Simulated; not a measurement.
# RbCd4Sb3, r2SCAN: a self-consistent calculation at fixed positions

Program: an electronic-structure code (development build), plane waves with its own PAW datasets. The cell is a known structure type with other elements put in, at an estimated volume. It was generated, and needn't be a real material.

## Input

Lengths are in Å, energies in eV and positions fractional. Keys for the starting density, mixing and convergence are left out.

```yaml
crystal:
  lattice:
    - [4.592628, 0.0, 0.0]
    - [-2.296314, 3.977336, 0.0]
    - [-2.296314, 1.325779, 12.63848]
  atoms:
    - { symbol: Rb, position: [0.5, 0.5, 0.5] }
    - { symbol: Cd, position: [0.08647, 0.91353, 0.25941] }
    - { symbol: Cd, position: [0.91353, 0.08647, 0.74059] }
    - { symbol: Cd, position: [0.30242, 0.69758, 0.90726] }
    - { symbol: Cd, position: [0.69758, 0.30242, 0.09274] }
    - { symbol: Sb, position: [0.231, 0.769, 0.693] }
    - { symbol: Sb, position: [0.769, 0.231, 0.307] }
    - { symbol: Sb, position: [0.0, 0.0, 0.0] }
kpoints:
  mp_grid: { grid: [5, 5, 2], shift: [0.0, 0.0, 0.5] }
magnetization:
  spin_polarized: false
scf:
  occupations: { method: fermi_dirac }
  lower_state_search: "off"
hamiltonian:
  pseudopotentials: { kind: paw }
  xc: r2scan
basis:
  ecutwfc: 500
```

## Result

- Free energy: -55849.7205 eV per cell, -6981.2151 eV per atom (its zero depends on the PAW datasets)
- Energy extrapolated to zero smearing: -55849.7043 eV per cell
- Valence electrons: 134
- k-points at the start of the run: 15
- Spin: not polarised

Electrons near each atom are the smooth valence density's integral over a sphere (radii in Å: Rb 1.40, Cd 1.40, Sb 1.40). The spheres may overlap, only waves up to 11 Å⁻¹ are summed, and the values aren't ionic charges.

| Atom | Electrons |
|---|---|
| Rb 1 | 7.48 |
| Cd 2 | 18.83 |
| Cd 3 | 18.83 |
| Cd 4 | 18.75 |
| Cd 5 | 18.75 |
| Sb 6 | 13.32 |
| Sb 7 | 13.32 |
| Sb 8 | 13.26 |

Long-wave Fourier components of the smooth valence density, as its integral over the cell times exp(-iG·r), in electrons:

| h k l | d, Å | Re | Im |
|---|---|---|---|
| 0 0 1 | 12.639 | 26.0 | 0.00 |
| 0 0 2 | 6.319 | -21.1 | 0.00 |
| 0 0 3 | 4.213 | 25.3 | 0.00 |
| 0 1 0 | 3.956 | 24.6 | 0.00 |
| 1 0 0 | 3.956 | 24.6 | 0.00 |
| 1 -1 -1 | 3.956 | 24.6 | 0.00 |
| 0 1 1 | 3.893 | -14.8 | 0.00 |
| 1 0 -1 | 3.893 | -14.8 | 0.00 |
| 1 -1 0 | 3.893 | -14.8 | 0.00 |
| 0 1 -1 | 3.668 | 24.4 | 0.00 |
| 1 0 1 | 3.668 | 24.4 | 0.00 |
| 1 -1 -2 | 3.668 | 24.4 | 0.00 |
| 0 1 2 | 3.522 | -40.0 | 0.00 |
| 1 0 -2 | 3.522 | -40.0 | 0.00 |

This state isn't known to be the ground state.
